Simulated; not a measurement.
# Zn3C, PBE: a self-consistent calculation at fixed positions

Program: an electronic-structure code (development build), plane waves with its own PAW datasets. The cell is a known structure type with other elements put in, then strained and with its atoms displaced. It was generated, and needn't be a real material.

## Input

Lengths are in Å, energies in eV and positions fractional. Keys for the starting density, mixing and convergence are left out.

```yaml
crystal:
  lattice:
    - [3.832091, 0.029268, -0.024323]
    - [0.029268, 3.615827, 0.011214]
    - [-0.024323, 0.011214, 3.702074]
  atoms:
    - { symbol: Zn, position: [0.036508, 0.434749, 0.458033] }
    - { symbol: Zn, position: [0.492561, 0.061601, 0.524576] }
    - { symbol: Zn, position: [0.539662, 0.550828, 0.060762] }
    - { symbol: C, position: [0.95516, 0.935567, 0.01563] }
kpoints:
  mp_grid: { grid: [5, 5, 5], shift: [0.5, 0.5, 0.5] }
magnetization:
  spin_polarized: false
scf:
  occupations: { method: fermi_dirac }
  lower_state_search: "off"
hamiltonian:
  pseudopotentials: { kind: paw }
  xc: pbe
basis:
  ecutwfc: 420
```

## Result

- Free energy: -10203.5256 eV per cell, -2550.8814 eV per atom (its zero depends on the PAW datasets)
- Energy extrapolated to zero smearing: -10203.5078 eV per cell
- Valence electrons: 40
- k-points at the start of the run: 63
- Spin: not polarised

Electrons near each atom are the smooth valence density's integral over a sphere (radii in Å: Zn 1.40, C 1.06). The spheres may overlap, only waves up to 11 Å⁻¹ are summed, and the values aren't ionic charges.

| Atom | Electrons |
|---|---|
| Zn 1 | 11.50 |
| Zn 2 | 11.52 |
| Zn 3 | 11.55 |
| C 4 | 3.33 |

Long-wave Fourier components of the smooth valence density, as its integral over the cell times exp(-iG·r), in electrons:

| h k l | d, Å | Re | Im |
|---|---|---|---|
| 1 0 0 | 3.832 | -6.62 | 0.50 |
| 0 0 1 | 3.702 | -6.76 | -4.77 |
| 0 1 0 | 3.615 | -6.15 | -3.24 |
| 1 0 -1 | 2.680 | -5.13 | 4.99 |
| 1 1 0 | 2.651 | -6.95 | -1.76 |
| 1 0 1 | 2.645 | -4.38 | 3.90 |
| 1 -1 0 | 2.609 | -3.52 | 1.66 |
| 0 1 1 | 2.595 | -4.65 | 14.4 |
| 0 1 -1 | 2.578 | -5.84 | 3.33 |
| 1 1 -1 | 2.160 | 20.9 | -2.21 |
| 1 1 1 | 2.151 | 17.0 | -5.13 |
| 1 -1 -1 | 2.146 | 17.1 | 1.36 |
| 1 -1 1 | 2.119 | 20.1 | -2.92 |
| 2 0 0 | 1.916 | 17.8 | -4.58 |

This state isn't known to be the ground state.
